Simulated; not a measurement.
# Zr2Fe4, r2SCAN +U: a self-consistent calculation at fixed positions

Program: an electronic-structure code (development build), plane waves with its own PAW datasets. The cell is strained, with displaced atoms. It was generated, and needn't be a real material.

## Input

Lengths are in Å, energies in eV and positions fractional. Keys for the starting density, mixing and convergence are left out.

```yaml
crystal:
  lattice:
    - [-0.018597, 3.63681, 3.611628]
    - [3.629036, -0.01452, 3.607551]
    - [3.592144, 3.595842, 0.022372]
  atoms:
    - { symbol: Zr, position: [0.985822, 0.007573, 0.999018] }
    - { symbol: Zr, position: [0.244058, 0.244506, 0.271483] }
    - { symbol: Fe, position: [0.626394, 0.626112, 0.623602] }
    - { symbol: Fe, position: [0.143138, 0.617001, 0.616666] }
    - { symbol: Fe, position: [0.635993, 0.62085, 0.12187] }
    - { symbol: Fe, position: [0.653681, 0.106656, 0.609349] }
kpoints:
  mp_grid: { grid: [4, 4, 4], shift: [0.0, 0.5, 0.0] }
magnetization:
  spin_polarized: false
scf:
  occupations: { method: fermi_dirac }
  lower_state_search: "off"
hamiltonian:
  pseudopotentials: { kind: paw }
  xc: r2scan
  hubbard:
    projectors: all-electron-ortho-atomic
    sites: [{ species: Fe, l: d, u_eff: 5.2 }]
basis:
  ecutwfc: 500
```

## Result

- Free energy: -26313.0673 eV per cell, -4385.5112 eV per atom (its zero depends on the PAW datasets)
- Energy extrapolated to zero smearing: -26313.0202 eV per cell
- Valence electrons: 88
- k-points at the start of the run: 32
- Spin: not polarised

Electrons near each atom are the smooth valence density's integral over a sphere (radii in Å: Zr 1.40, Fe 1.40). The spheres may overlap, only waves up to 11 Å⁻¹ are summed, and the values aren't ionic charges.

| Atom | Electrons |
|---|---|
| Zr 1 | 10.00 |
| Zr 2 | 10.00 |
| Fe 3 | 15.80 |
| Fe 4 | 15.77 |
| Fe 5 | 15.77 |
| Fe 6 | 15.80 |

Eigenvalues of the Hubbard occupation matrices (for one spin):

- Fe 3 3d: 0.30 0.34 0.91 0.92 0.94
- Fe 4 3d: 0.28 0.35 0.92 0.92 0.94
- Fe 5 3d: 0.29 0.32 0.92 0.93 0.94
- Fe 6 3d: 0.29 0.36 0.91 0.92 0.94

Long-wave Fourier components of the smooth valence density, as its integral over the cell times exp(-iG·r), in electrons:

| h k l | d, Å | Re | Im |
|---|---|---|---|
| 1 0 0 | 4.197 | -9.09 | 12.8 |
| 0 1 0 | 4.191 | -10.2 | 10.9 |
| 1 1 1 | 4.169 | -10.3 | -10.5 |
| 0 0 1 | 4.135 | -13.2 | 9.59 |
| 1 0 1 | 3.623 | 0.38 | 1.41 |
| 0 1 1 | 3.619 | -1.93 | 0.20 |
| 1 1 0 | 3.598 | 0.90 | -0.25 |
| 1 -1 0 | 2.581 | 10.1 | 4.41 |
| 2 1 1 | 2.563 | 9.37 | -0.49 |
| 1 2 1 | 2.558 | 9.54 | -1.10 |
| 1 0 -1 | 2.545 | 9.10 | 0.79 |
| 0 1 -1 | 2.544 | 9.31 | 0.12 |
| 1 1 2 | 2.541 | 9.16 | 1.13 |
| 2 0 1 | 2.196 | 18.7 | 15.0 |

This state isn't known to be the ground state.
